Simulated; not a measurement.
# Ga3SrHf, r2SCAN +U: a self-consistent calculation at fixed positions

Program: an electronic-structure code (development build), plane waves with its own PAW datasets. The cell is a known structure type with other elements put in, at an estimated volume. It was generated, and needn't be a real material.

## Input

Lengths are in Å, energies in eV and positions fractional. Keys for the starting density, mixing and convergence are left out.

```yaml
crystal:
  lattice:
    - [4.637572, 0.0, 0.0]
    - [0.0, 4.637572, 0.0]
    - [0.0, 0.0, 4.637572]
  atoms:
    - { symbol: Ga, position: [0.5, 0.0, 0.0] }
    - { symbol: Ga, position: [0.0, 0.5, 0.0] }
    - { symbol: Ga, position: [0.0, 0.0, 0.5] }
    - { symbol: Sr, position: [0.5, 0.5, 0.5] }
    - { symbol: Hf, position: [0.0, 0.0, 0.0] }
kpoints:
  mp_grid: { grid: [4, 4, 4], shift: [0.0, 0.0, 0.0] }
magnetization:
  spin_polarized: false
scf:
  occupations: { method: cold, width: 0.2156 }
  lower_state_search: "off"
hamiltonian:
  pseudopotentials: { kind: paw }
  xc: r2scan
  hubbard:
    projectors: all-electron-ortho-atomic
    sites: [{ species: Ga, l: d, u_eff: 6.0 }]
basis:
  ecutwfc: 500
```

## Result

- Free energy: -30656.2760 eV per cell, -6131.2552 eV per atom (its zero depends on the PAW datasets)
- Energy extrapolated to zero smearing: -30656.2816 eV per cell
- Valence electrons: 75
- k-points at the start of the run: 10
- Spin: not polarised

Electrons near each atom are the smooth valence density's integral over a sphere (radii in Å: Ga 1.40, Sr 1.40, Hf 1.40). The spheres may overlap, only waves up to 11 Å⁻¹ are summed, and the values aren't ionic charges.

| Atom | Electrons |
|---|---|
| Ga 1 | 12.44 |
| Ga 2 | 12.44 |
| Ga 3 | 12.44 |
| Sr 4 | 8.04 |
| Hf 5 | 25.06 |

Eigenvalues of the Hubbard occupation matrices (for one spin):

- Ga 1 3d: 1.00 1.00 1.00 1.00 1.00
- Ga 2 3d: 1.00 1.00 1.00 1.00 1.00
- Ga 3 3d: 1.00 1.00 1.00 1.00 1.00

Long-wave Fourier components of the smooth valence density, as its integral over the cell times exp(-iG·r), in electrons:

| h k l | d, Å | Re | Im |
|---|---|---|---|
| 0 0 1 | 4.638 | 25.8 | 0.00 |
| 0 1 0 | 4.638 | 25.8 | 0.00 |
| 1 0 0 | 4.638 | 25.8 | 0.00 |
| 0 1 1 | 3.279 | 14.1 | 0.00 |
| 0 1 -1 | 3.279 | 14.1 | 0.00 |
| 1 0 1 | 3.279 | 14.1 | 0.00 |
| 1 0 -1 | 3.279 | 14.1 | 0.00 |
| 1 1 0 | 3.279 | 14.1 | 0.00 |
| 1 -1 0 | 3.279 | 14.1 | 0.00 |
| 1 1 1 | 2.678 | -13.4 | 0.00 |
| 1 1 -1 | 2.678 | -13.4 | 0.00 |
| 1 -1 1 | 2.678 | -13.4 | 0.00 |
| 1 -1 -1 | 2.678 | -13.4 | 0.00 |
| 0 0 2 | 2.319 | 40.5 | 0.00 |

This state isn't known to be the ground state.
